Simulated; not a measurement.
# Mn3In3Ni6, a composed functional: a self-consistent calculation at fixed positions

Program: an electronic-structure code (development build), plane waves with its own PAW datasets. The cell is a slab in vacuum. It was generated, and needn't be a real material.

## Input

Lengths are in Å, energies in eV and positions fractional. Keys for the starting density, mixing and convergence are left out.

```yaml
crystal:
  lattice:
    - [4.327587, 0.0, 0.0]
    - [-2.185205, -3.610086, 0.0]
    - [0.0, 0.0, 26.7000675]
  atoms:
    - { symbol: Mn, position: [0.117438, 0.703507, 0.40899376] }
    - { symbol: Mn, position: [0.939124, 0.149544, 0.54575657] }
    - { symbol: Mn, position: [0.603023, 0.468, 0.68164875] }
    - { symbol: In, position: [0.820639, 0.067694, 0.35067791] }
    - { symbol: In, position: [0.594543, 0.469338, 0.48700026] }
    - { symbol: In, position: [0.272765, 0.794339, 0.61128638] }
    - { symbol: Ni, position: [0.573165, 0.455037, 0.37153357] }
    - { symbol: Ni, position: [0.267709, 0.837165, 0.5128052] }
    - { symbol: Ni, position: [0.837381, 0.139805, 0.65216525] }
    - { symbol: Ni, position: [0.15695, 0.790647, 0.31835126] }
    - { symbol: Ni, position: [0.83578, 0.074061, 0.44521552] }
    - { symbol: Ni, position: [0.586319, 0.494788, 0.58558715] }
kpoints:
  mp_grid: { grid: [5, 5, 1], shift: [0.5, 0.0, 0.0] }
magnetization:
  spin_polarized: false
scf:
  occupations: { method: gaussian, width: 0.0366 }
  lower_state_search: "off"
hamiltonian:
  pseudopotentials: { kind: paw }
  xc: { exchange: r2scan, correlation: pbe }
efield:
  axis: 3
  dipole_correction: true
  amplitude: -0.246
basis:
  ecutwfc: 500
```

## Result

- Free energy: -63600.6064 eV per cell, -5300.0505 eV per atom (its zero depends on the PAW datasets)
- Energy extrapolated to zero smearing: -63600.5985 eV per cell
- Valence electrons: 192
- k-points at the start of the run: 13
- Spin: not polarised

Electrons near each atom are the smooth valence density's integral over a sphere (radii in Å: Mn 1.40, In 1.40, Ni 1.38). The spheres may overlap, only waves up to 11 Å⁻¹ are summed, and the values aren't ionic charges.

| Atom | Electrons |
|---|---|
| Mn 1 | 14.49 |
| Mn 2 | 14.41 |
| Mn 3 | 14.13 |
| In 4 | 11.86 |
| In 5 | 11.79 |
| In 6 | 11.77 |
| Ni 7 | 17.87 |
| Ni 8 | 17.81 |
| Ni 9 | 17.70 |
| Ni 10 | 17.49 |
| Ni 11 | 17.73 |
| Ni 12 | 17.81 |

Long-wave Fourier components of the smooth valence density, as its integral over the cell times exp(-iG·r), in electrons:

| h k l | d, Å | Re | Im |
|---|---|---|---|
| 0 0 1 | 26.700 | -144 | -3.42 |
| 0 0 2 | 13.350 | 40.9 | 3.16 |
| 0 0 3 | 8.900 | 33.7 | 0.99 |
| 0 0 4 | 6.675 | -37.2 | -5.75 |
| 0 0 5 | 5.340 | -2.13 | 7.73 |
| 0 0 6 | 4.450 | 28.1 | -6.53 |
| 0 0 7 | 3.814 | -17.1 | 4.06 |
| 1 -1 0 | 3.722 | -5.53 | -8.54 |
| 1 0 0 | 3.702 | 1.27 | 20.4 |
| 1 -1 1 | 3.686 | -6.52 | 11.2 |
| 1 -1 -1 | 3.686 | 14.2 | -6.24 |
| 1 0 1 | 3.667 | -15.4 | -27.9 |
| 1 0 -1 | 3.667 | 13.5 | -0.26 |
| 0 1 0 | 3.610 | -0.83 | 6.83 |

This state isn't known to be the ground state.
